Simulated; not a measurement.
# CuC2N2S2, a composed functional: a self-consistent calculation at fixed positions

Program: an electronic-structure code (development build), plane waves with its own PAW datasets. The cell is strained, with displaced atoms. It was generated, and needn't be a real material.

## Input

Lengths are in Å, energies in eV and positions fractional. Keys for the starting density, mixing and convergence are left out.

```yaml
crystal:
  lattice:
    - [4.002741, -0.014151, -0.000741]
    - [1.678574, 5.261647, 0.022558]
    - [0.527683, 1.146543, 6.069026]
  atoms:
    - { symbol: Cu, position: [0.000654, 0.003778, 0.994678] }
    - { symbol: C, position: [0.215792, 0.519495, 0.794596] }
    - { symbol: C, position: [0.763178, 0.477142, 0.221895] }
    - { symbol: "N", position: [0.830983, 0.279861, 0.156976] }
    - { symbol: "N", position: [0.139589, 0.722278, 0.844554] }
    - { symbol: S, position: [0.3211, 0.225808, 0.709366] }
    - { symbol: S, position: [0.688064, 0.763193, 0.280572] }
kpoints:
  mp_grid: { grid: [5, 4, 3], shift: [0.0, 0.5, 0.5] }
magnetization:
  spin_polarized: false
scf:
  occupations: { method: fermi_dirac, width: 0.0372 }
  lower_state_search: "off"
hamiltonian:
  pseudopotentials: { kind: paw }
  xc: { exchange: { b88: 0.19, rpbe: 0.81 }, correlation: pbe }
basis:
  ecutwfc: 420
```

## Result

- Free energy: -9715.2528 eV per cell, -1387.8933 eV per atom (its zero depends on the PAW datasets)
- Energy extrapolated to zero smearing: -9715.2486 eV per cell
- Valence electrons: 49
- k-points at the start of the run: 30
- Spin: not polarised

Electrons near each atom are the smooth valence density's integral over a sphere (radii in Å: Cu 1.40, C 1.06, N 1.02, S 1.32). The spheres may overlap, only waves up to 11 Å⁻¹ are summed, and the values aren't ionic charges.

| Atom | Electrons |
|---|---|
| Cu 1 | 18.76 |
| C 2 | 4.73 |
| C 3 | 4.81 |
| N 4 | 5.33 |
| N 5 | 5.38 |
| S 6 | 5.47 |
| S 7 | 5.65 |

Long-wave Fourier components of the smooth valence density, as the integral over the cell of the density times exp(-iG·r), in electrons:

| h k l | d, Å | Re | Im |
|---|---|---|---|
| 0 0 1 | 6.064 | 21.9 | 0.40 |
| 0 1 0 | 5.171 | 10.2 | -0.44 |
| 0 1 1 | 4.366 | 14.3 | 0.85 |
| 1 0 0 | 3.817 | 18.2 | 0.51 |
| 1 1 0 | 3.613 | 14.5 | -0.03 |
| 0 1 -1 | 3.610 | 13.8 | -0.97 |
| 1 1 1 | 3.341 | 8.43 | -0.15 |
| 1 0 1 | 3.265 | 32.4 | 1.16 |
| 1 0 -1 | 3.196 | 3.30 | -1.06 |
| 0 0 2 | 3.032 | 3.24 | 1.12 |
| 1 1 -1 | 2.911 | 27.2 | 0.15 |
| 0 1 2 | 2.864 | 9.68 | 0.17 |
| 1 -1 0 | 2.717 | 10.8 | -0.59 |
| 0 2 0 | 2.586 | 7.52 | -0.80 |

This state isn't known to be the ground state.
